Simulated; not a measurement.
# Ba2O6NH3, a composed functional: a self-consistent calculation at fixed positions

Program: an electronic-structure code (development build), plane waves with its own PAW datasets. The cell is strained, with displaced atoms. It was generated, and needn't be a real material.

## Input

Lengths are in Å, energies in eV and positions fractional. Keys for the starting density, mixing and convergence are left out.

```yaml
crystal:
  lattice:
    - [3.525636, 6.087597, -0.233859]
    - [-3.326069, 5.972377, -0.1093]
    - [-0.06858, -0.109082, 3.861004]
  atoms:
    - { symbol: Ba, position: [0.324991, 0.340377, 0.991668] }
    - { symbol: Ba, position: [0.664316, 0.671998, 0.989095] }
    - { symbol: O, position: [0.17194, 0.998269, 0.985071] }
    - { symbol: O, position: [0.997336, 0.823491, 0.009371] }
    - { symbol: O, position: [0.827404, 0.173536, 0.005778] }
    - { symbol: "N", position: [0.992306, 0.017874, 0.981856] }
    - { symbol: O, position: [0.445595, 0.562424, 0.481496] }
    - { symbol: O, position: [0.533571, 0.016777, 0.489661] }
    - { symbol: O, position: [0.996036, 0.437782, 0.518545] }
    - { symbol: H, position: [0.325174, 0.693433, 0.494782] }
    - { symbol: H, position: [0.70391, 0.011057, 0.498278] }
    - { symbol: H, position: [0.992414, 0.315204, 0.505245] }
kpoints:
  mp_grid: { grid: [3, 3, 5], shift: [0.5, 0.0, 0.0] }
magnetization:
  spin_polarized: false
scf:
  occupations: { method: fermi_dirac, width: 0.1085 }
  lower_state_search: "off"
hamiltonian:
  pseudopotentials: { kind: paw }
  xc: { exchange: r2scan, correlation: pbesol }
basis:
  ecutwfc: 500
```

## Result

- Free energy: -15804.6312 eV per cell, -1317.0526 eV per atom (its zero depends on the PAW datasets)
- Energy extrapolated to zero smearing: -15804.6312 eV per cell
- Valence electrons: 64
- k-points at the start of the run: 23
- Spin: not polarised

Electrons near each atom are the smooth valence density's integral over a sphere (radii in Å: Ba 1.40, O 0.95, N 1.02, H 0.66). The spheres may overlap, only waves up to 11 Å⁻¹ are summed, and the values aren't ionic charges.

| Atom | Electrons |
|---|---|
| Ba 1 | 7.36 |
| Ba 2 | 7.35 |
| O 3 | 6.15 |
| O 4 | 5.93 |
| O 5 | 6.38 |
| N 6 | 7.37 |
| O 7 | 5.97 |
| O 8 | 5.68 |
| O 9 | 5.99 |
| H 10 | 1.38 |
| H 11 | 0.68 |
| H 12 | 1.44 |

Long-wave Fourier components of the smooth valence density, as its integral over the cell times exp(-iG·r), in electrons:

| h k l | d, Å | Re | Im |
|---|---|---|---|
| 1 0 0 | 6.034 | 2.90 | -0.47 |
| 1 1 0 | 6.020 | 2.73 | -0.93 |
| 0 1 0 | 5.871 | 2.72 | -0.60 |
| 0 0 1 | 3.855 | 11.1 | 0.65 |
| 2 1 0 | 3.512 | 7.57 | -2.69 |
| 1 -1 0 | 3.423 | 6.67 | 3.66 |
| 1 2 0 | 3.415 | 6.88 | 3.88 |
| 1 0 -1 | 3.338 | 12.4 | -0.89 |
| 1 1 -1 | 3.332 | 11.0 | 1.52 |
| 0 1 1 | 3.226 | 12.6 | 0.46 |
| 0 1 -1 | 3.219 | 11.6 | 0.41 |
| 1 1 1 | 3.167 | 12.9 | -0.07 |
| 1 0 1 | 3.166 | 12.9 | 1.93 |
| 2 0 0 | 3.017 | 10.8 | 1.59 |

This state isn't known to be the ground state.
